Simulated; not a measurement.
# K2PtSe2, a composed functional: a self-consistent calculation at fixed positions

Program: an electronic-structure code (development build), plane waves with its own PAW datasets. The cell is a known structure type with other elements put in, at an estimated volume. It was generated, and needn't be a real material.

## Input

Lengths are in Å, energies in eV and positions fractional. Keys for the starting density, mixing and convergence are left out.

```yaml
crystal:
  lattice:
    - [0.0, 0.0, 3.710079]
    - [4.841704, -3.658406, 1.855039]
    - [4.841704, 3.658406, -1.855039]
  atoms:
    - { symbol: K, position: [0.5, 0.692, 0.692] }
    - { symbol: K, position: [0.5, 0.308, 0.308] }
    - { symbol: Pt, position: [0.0, 0.0, 0.0] }
    - { symbol: Se, position: [0.716, 0.784, 0.216] }
    - { symbol: Se, position: [0.284, 0.216, 0.784] }
kpoints:
  mp_grid: { grid: [5, 3, 3], shift: [0.0, 0.0, 0.0] }
magnetization:
  spin_polarized: false
scf:
  occupations: { method: tetrahedron }
  lower_state_search: "off"
hamiltonian:
  pseudopotentials: { kind: paw }
  xc: { exchange: r2scan, correlation: pbe }
basis:
  ecutwfc: 500
```

## Result

- Free energy: -26580.6804 eV per cell, -5316.1361 eV per atom (its zero depends on the PAW datasets)
- Valence electrons: 68
- k-points at the start of the run: 16
- Spin: not polarised

Electrons near each atom are the smooth valence density's integral over a sphere (radii in Å: K 1.40, Pt 1.40, Se 1.40). The spheres may overlap, only waves up to 11 Å⁻¹ are summed, and the values aren't ionic charges.

| Atom | Electrons |
|---|---|
| K 1 | 7.85 |
| K 2 | 7.85 |
| Pt 3 | 17.18 |
| Se 4 | 15.26 |
| Se 5 | 15.26 |

Long-wave Fourier components of the smooth valence density, as its integral over the cell times exp(-iG·r), in electrons:

| h k l | d, Å | Re | Im |
|---|---|---|---|
| 0 0 1 | 5.838 | 16.4 | 0.00 |
| 0 1 0 | 5.838 | 16.4 | 0.00 |
| 0 1 1 | 4.842 | 31.7 | 0.00 |
| 0 1 -1 | 3.658 | 2.09 | 0.00 |
| 1 0 -1 | 3.465 | -7.62 | 0.00 |
| 1 1 0 | 3.465 | -7.62 | 0.00 |
| 1 1 -1 | 3.309 | -3.89 | 0.00 |
| 1 0 0 | 3.309 | -3.89 | 0.00 |
| 0 2 1 | 2.953 | 23.9 | 0.00 |
| 0 1 2 | 2.953 | 23.9 | 0.00 |
| 0 0 2 | 2.919 | -16.2 | 0.00 |
| 0 2 0 | 2.919 | -16.2 | 0.00 |
| 1 2 0 | 2.732 | 12.6 | 0.00 |
| 1 0 -2 | 2.732 | 12.6 | 0.00 |

This state isn't known to be the ground state.
